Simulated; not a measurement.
# Cu2Ga2Se4, a composed functional: a self-consistent calculation at fixed positions

Program: an electronic-structure code (development build), plane waves with its own PAW datasets. The cell is strained, with displaced atoms. It was generated, and needn't be a real material.

## Input

Lengths are in Å, energies in eV and positions fractional. Keys for the starting density, mixing and convergence are left out.

```yaml
crystal:
  lattice:
    - [0.001627, 5.649327, -0.001532]
    - [5.642451, 0.001627, 0.00035]
    - [2.821696, 2.82698, -5.533167]
  atoms:
    - { symbol: Cu, position: [0.986755, 0.041461, 0.998778] }
    - { symbol: Cu, position: [0.730513, 0.23388, 0.506136] }
    - { symbol: Ga, position: [0.523584, 0.467477, 0.002467] }
    - { symbol: Ga, position: [0.236405, 0.753514, 0.521229] }
    - { symbol: Se, position: [0.370515, 0.35627, 0.754615] }
    - { symbol: Se, position: [0.637963, 0.122545, 0.230452] }
    - { symbol: Se, position: [0.852122, 0.876059, 0.742163] }
    - { symbol: Se, position: [0.124721, 0.608228, 0.250171] }
kpoints:
  mp_grid: { grid: [4, 4, 3], shift: [0.5, 0.5, 0.0] }
magnetization:
  spin_polarized: false
scf:
  occupations: { method: fermi_dirac, width: 0.0567 }
  lower_state_search: "off"
hamiltonian:
  pseudopotentials: { kind: paw }
  xc: { exchange: r2scan, correlation: pbe }
basis:
  ecutwfc: 500
```

## Result

- Free energy: -42755.1836 eV per cell, -5344.3980 eV per atom (its zero depends on the PAW datasets)
- Energy extrapolated to zero smearing: -42755.1836 eV per cell
- Valence electrons: 128
- k-points at the start of the run: 24
- Spin: not polarised

Electrons near each atom are the smooth valence density's integral over a sphere (radii in Å: Cu 1.40, Ga 1.40, Se 1.40). The spheres may overlap, only waves up to 11 Å⁻¹ are summed, and the values aren't ionic charges.

| Atom | Electrons |
|---|---|
| Cu 1 | 18.76 |
| Cu 2 | 18.64 |
| Ga 3 | 12.19 |
| Ga 4 | 11.96 |
| Se 5 | 15.22 |
| Se 6 | 15.44 |
| Se 7 | 15.20 |
| Se 8 | 15.06 |

Long-wave Fourier components of the smooth valence density, as its integral over the cell times exp(-iG·r), in electrons:

| h k l | d, Å | Re | Im |
|---|---|---|---|
| 0 0 1 | 5.533 | 1.54 | 2.16 |
| 1 0 1 | 5.033 | 5.96 | -4.37 |
| 1 0 0 | 5.030 | 4.63 | 10.8 |
| 0 1 0 | 5.027 | 8.08 | -14.7 |
| 0 1 1 | 5.026 | 3.76 | 0.05 |
| 1 1 1 | 3.993 | 0.29 | -6.37 |
| 1 -1 0 | 3.991 | -1.59 | 3.81 |
| 1 1 2 | 3.239 | 55.2 | -47.0 |
| 1 1 0 | 3.238 | 44.6 | 47.2 |
| 1 -1 1 | 3.237 | 47.3 | 46.7 |
| 1 -1 -1 | 3.236 | 44.0 | -40.3 |
| 1 0 2 | 3.089 | 7.00 | 8.42 |
| 1 0 -1 | 3.088 | 4.92 | -1.31 |
| 0 1 -1 | 3.087 | 4.52 | -3.66 |

This state isn't known to be the ground state.
